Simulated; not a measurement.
# Li2Ti4O8, PBE: a self-consistent calculation at fixed positions

Program: an electronic-structure code (development build), plane waves with its own PAW datasets. The cell matches entry 1001100 of the Crystallography Open Database, at 1.041 times its volume per atom.

## Input

Lengths are in Å, energies in eV and positions fractional. Keys for the starting density, mixing and convergence are left out.

```yaml
crystal:
  lattice:
    - [0.0, 4.251765, 4.251765]
    - [4.251765, 0.0, 4.251765]
    - [4.251765, 4.251765, 0.0]
  atoms:
    - { symbol: Li, position: [0.0, 0.0, 0.0] }
    - { symbol: Li, position: [0.25, 0.25, 0.25] }
    - { symbol: Ti, position: [0.625, 0.625, 0.625] }
    - { symbol: Ti, position: [0.125, 0.625, 0.625] }
    - { symbol: Ti, position: [0.625, 0.625, 0.125] }
    - { symbol: Ti, position: [0.625, 0.125, 0.625] }
    - { symbol: O, position: [0.39, 0.39, 0.39] }
    - { symbol: O, position: [0.42, 0.86, 0.86] }
    - { symbol: O, position: [0.39, 0.39, 0.83] }
    - { symbol: O, position: [0.86, 0.42, 0.86] }
    - { symbol: O, position: [0.83, 0.39, 0.39] }
    - { symbol: O, position: [0.86, 0.86, 0.86] }
    - { symbol: O, position: [0.39, 0.83, 0.39] }
    - { symbol: O, position: [0.86, 0.86, 0.42] }
kpoints:
  mp_grid: { grid: [4, 4, 4], shift: [0.0, 0.0, 0.0] }
magnetization:
  spin_polarized: false
scf:
  occupations: { method: fermi_dirac, width: 0.1342 }
  lower_state_search: "off"
hamiltonian:
  pseudopotentials: { kind: paw }
  xc: pbe
basis:
  ecutwfc: 420
```

## Result

- Free energy: -14967.8607 eV per cell, -1069.1329 eV per atom (its zero depends on the PAW datasets)
- Energy extrapolated to zero smearing: -14967.7103 eV per cell
- Valence electrons: 102
- k-points at the start of the run: 8
- Spin: not polarised

Electrons near each atom are the smooth valence density's integral over a sphere (radii in Å: Li 1.40, Ti 1.40, O 0.95). The spheres may overlap, only waves up to 11 Å⁻¹ are summed, and the values aren't ionic charges.

| Atom | Electrons |
|---|---|
| Li 1 | 3.09 |
| Li 2 | 3.09 |
| Ti 3 | 11.77 |
| Ti 4 | 11.77 |
| Ti 5 | 11.77 |
| Ti 6 | 11.77 |
| O 7 | 5.75 |
| O 8 | 5.75 |
| O 9 | 5.75 |
| O 10 | 5.75 |
| O 11 | 5.75 |
| O 12 | 5.75 |
| O 13 | 5.75 |
| O 14 | 5.75 |

Long-wave Fourier components of the smooth valence density, as its integral over the cell times exp(-iG·r), in electrons:

| h k l | d, Å | Re | Im |
|---|---|---|---|
| 0 0 1 | 4.910 | -15.4 | 15.4 |
| 0 1 0 | 4.910 | -15.4 | 15.4 |
| 1 0 0 | 4.910 | -15.4 | 15.4 |
| 1 1 1 | 4.910 | -15.4 | -15.4 |
| 0 1 -1 | 3.006 | 5.00 | 0.00 |
| 1 0 -1 | 3.006 | 5.00 | 0.00 |
| 1 1 2 | 3.006 | 5.00 | 0.00 |
| 1 2 1 | 3.006 | 5.00 | 0.00 |
| 1 -1 0 | 3.006 | 5.00 | 0.00 |
| 2 1 1 | 3.006 | 5.00 | 0.00 |
| 0 1 2 | 2.564 | 9.52 | 9.52 |
| 0 2 1 | 2.564 | 9.52 | 9.52 |
| 1 0 2 | 2.564 | 9.52 | 9.52 |
| 1 2 2 | 2.564 | 9.52 | -9.52 |

This state isn't known to be the ground state.
